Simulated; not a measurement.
# MoBa2ZnO6, PBE: a self-consistent calculation at fixed positions

Program: an electronic-structure code (development build), plane waves with its own PAW datasets. The cell is a known structure type with other elements put in, then strained and with its atoms displaced. It was generated, and needn't be a real material. It carries a charge of +1 e.

## Input

Lengths are in Å, energies in eV and positions fractional. Keys for the starting density, mixing and convergence are left out.

```yaml
crystal:
  lattice:
    - [-0.081183, 4.089052, 4.056806]
    - [3.92862, -0.024068, 3.999691]
    - [3.961291, 4.064608, -0.05674]
  atoms:
    - { symbol: Mo, position: [0.013257, 0.010387, 0.994183] }
    - { symbol: Ba, position: [0.210368, 0.287689, 0.236459] }
    - { symbol: Ba, position: [0.766015, 0.742585, 0.80312] }
    - { symbol: Zn, position: [0.496608, 0.521084, 0.476477] }
    - { symbol: O, position: [0.760188, 0.175838, 0.249651] }
    - { symbol: O, position: [0.229155, 0.783593, 0.233844] }
    - { symbol: O, position: [0.236925, 0.769584, 0.784503] }
    - { symbol: O, position: [0.773602, 0.215639, 0.789051] }
    - { symbol: O, position: [0.227014, 0.231488, 0.761521] }
    - { symbol: O, position: [0.788831, 0.786288, 0.187821] }
kpoints:
  mp_grid: { grid: [4, 4, 4], shift: [0.0, 0.5, 0.5] }
magnetization:
  spin_polarized: false
scf:
  occupations: { method: fermi_dirac, width: 0.0112 }
  lower_state_search: "off"
hamiltonian:
  pseudopotentials: { kind: paw }
  xc: pbe
total_charge: 1
basis:
  ecutwfc: 420
```

## Result

- Free energy: -23593.8329 eV per cell, -2359.3833 eV per atom (its zero depends on the PAW datasets)
- Energy extrapolated to zero smearing: -23593.8295 eV per cell
- Valence electrons: 81
- k-points at the start of the run: 32
- Spin: not polarised

Electrons near each atom are the smooth valence density's integral over a sphere (radii in Å: Mo 1.40, Ba 1.40, Zn 1.40, O 0.95). The spheres may overlap, only waves up to 11 Å⁻¹ are summed, and the values aren't ionic charges.

| Atom | Electrons |
|---|---|
| Mo 1 | 15.31 |
| Ba 2 | 7.38 |
| Ba 3 | 7.44 |
| Zn 4 | 11.02 |
| O 5 | 5.79 |
| O 6 | 5.72 |
| O 7 | 5.74 |
| O 8 | 5.70 |
| O 9 | 5.76 |
| O 10 | 5.75 |

Long-wave Fourier components of the smooth valence density, as the integral over the cell of the density times exp(-iG·r), in electrons:

| h k l | d, Å | Re | Im |
|---|---|---|---|
| 1 0 0 | 4.732 | 6.92 | -1.05 |
| 0 0 1 | 4.694 | 8.52 | -1.24 |
| 0 1 0 | 4.642 | 5.92 | 1.29 |
| 1 1 1 | 4.605 | 3.39 | -0.86 |
| 1 0 1 | 4.089 | 19.8 | 2.58 |
| 1 1 0 | 4.055 | 18.9 | 0.51 |
| 0 1 1 | 3.984 | 19.8 | 1.90 |
| 1 0 -1 | 2.883 | 14.0 | 0.57 |
| 0 1 -1 | 2.880 | 13.3 | 0.65 |
| 2 1 1 | 2.879 | 12.7 | 0.06 |
| 1 -1 0 | 2.871 | 13.7 | 3.60 |
| 1 1 2 | 2.837 | 12.7 | 2.85 |
| 1 2 1 | 2.803 | 14.3 | -5.77 |
| 2 0 1 | 2.473 | -5.62 | -1.91 |

This state isn't known to be the ground state.
